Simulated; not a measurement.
# O10Sr2CsTa3, a composed functional: a self-consistent calculation at fixed positions

Program: an electronic-structure code (development build), plane waves with its own PAW datasets. The cell is strained, with displaced atoms. It was generated, and needn't be a real material.

## Input

Lengths are in Å, energies in eV and positions fractional. Keys for the starting density, mixing and convergence are left out.

```yaml
crystal:
  lattice:
    - [4.03023695, -0.04112734, 0.07821718]
    - [-0.04112734, 3.76915167, 0.03359267]
    - [0.31166308, 0.13385288, 14.85585652]
  atoms:
    - { symbol: O, position: [0.0069317, 0.50575285, 0.25865533] }
    - { symbol: O, position: [0.489842, 0.00269313, 0.25698971] }
    - { symbol: O, position: [0.0005762, 0.49056963, 0.74222709] }
    - { symbol: O, position: [0.50269082, 0.99635679, 0.74283952] }
    - { symbol: Sr, position: [0.50323821, 0.49824316, 0.14641182] }
    - { symbol: Sr, position: [0.5081267, 0.50050238, 0.85399403] }
    - { symbol: O, position: [0.99401608, 0.99130575, 0.39605185] }
    - { symbol: O, position: [0.00713904, 0.99752364, 0.60530792] }
    - { symbol: Cs, position: [0.500519, 0.49366035, 0.5012589] }
    - { symbol: Ta, position: [0.99629384, 0.9953764, 0.28499277] }
    - { symbol: Ta, position: [0.99857372, 5.458e-05, 0.71933067] }
    - { symbol: O, position: [0.99928864, 0.0034448, 0.12690067] }
    - { symbol: O, position: [0.99805858, 0.00266523, 0.87182984] }
    - { symbol: O, position: [0.99958523, 0.49998718, 2.546e-05] }
    - { symbol: O, position: [0.50442906, 0.00074819, 0.99947533] }
    - { symbol: Ta, position: [0.99741021, 0.00077302, 0.9979371] }
kpoints:
  mp_grid: { grid: [5, 5, 2], shift: [0.5, 0.5, 0.0] }
magnetization:
  spin_polarized: false
scf:
  occupations: { method: fermi_dirac }
  lower_state_search: "off"
hamiltonian:
  pseudopotentials: { kind: paw }
  xc: { exchange: pbe, correlation: none }
basis:
  ecutwfc: 420
```

## Result

- Free energy: -47629.0492 eV per cell, -2976.8156 eV per atom (its zero depends on the PAW datasets)
- Energy extrapolated to zero smearing: -47629.0492 eV per cell
- Valence electrons: 128
- k-points at the start of the run: 26
- Spin: not polarised

Electrons near each atom are the smooth valence density's integral over a sphere (radii in Å: O 0.95, Sr 1.40, Cs 1.40, Ta 1.40). The spheres may overlap, only waves up to 11 Å⁻¹ are summed, and the values aren't ionic charges.

| Atom | Electrons |
|---|---|
| O 1 | 5.90 |
| O 2 | 5.80 |
| O 3 | 5.92 |
| O 4 | 5.81 |
| Sr 5 | 8.11 |
| Sr 6 | 8.12 |
| O 7 | 5.92 |
| O 8 | 5.86 |
| Cs 9 | 6.69 |
| Ta 10 | 12.63 |
| Ta 11 | 12.53 |
| O 12 | 5.80 |
| O 13 | 5.85 |
| O 14 | 5.95 |
| O 15 | 5.81 |
| Ta 16 | 12.48 |

Long-wave Fourier components of the smooth valence density, as the integral over the cell of the density times exp(-iG·r), in electrons:

| h k l | d, Å | Re | Im |
|---|---|---|---|
| 0 0 1 | 14.845 | 20.1 | 0.36 |
| 0 0 2 | 7.423 | -15.4 | 0.76 |
| 0 0 3 | 4.948 | 11.9 | 0.01 |
| 1 0 0 | 4.027 | 29.1 | 0.59 |
| 1 0 1 | 3.927 | 0.56 | 0.78 |
| 1 0 -1 | 3.847 | 1.39 | 0.43 |
| 0 1 0 | 3.768 | 28.4 | 0.02 |
| 0 0 4 | 3.711 | 23.8 | -0.30 |
| 0 1 1 | 3.668 | 1.52 | -0.18 |
| 0 1 -1 | 3.636 | 0.40 | -0.59 |
| 1 0 2 | 3.602 | -5.80 | 1.06 |
| 1 0 -2 | 3.481 | -4.37 | -0.19 |
| 0 1 2 | 3.385 | -5.20 | 0.32 |
| 0 1 -2 | 3.335 | -4.29 | -0.72 |

This state isn't known to be the ground state.
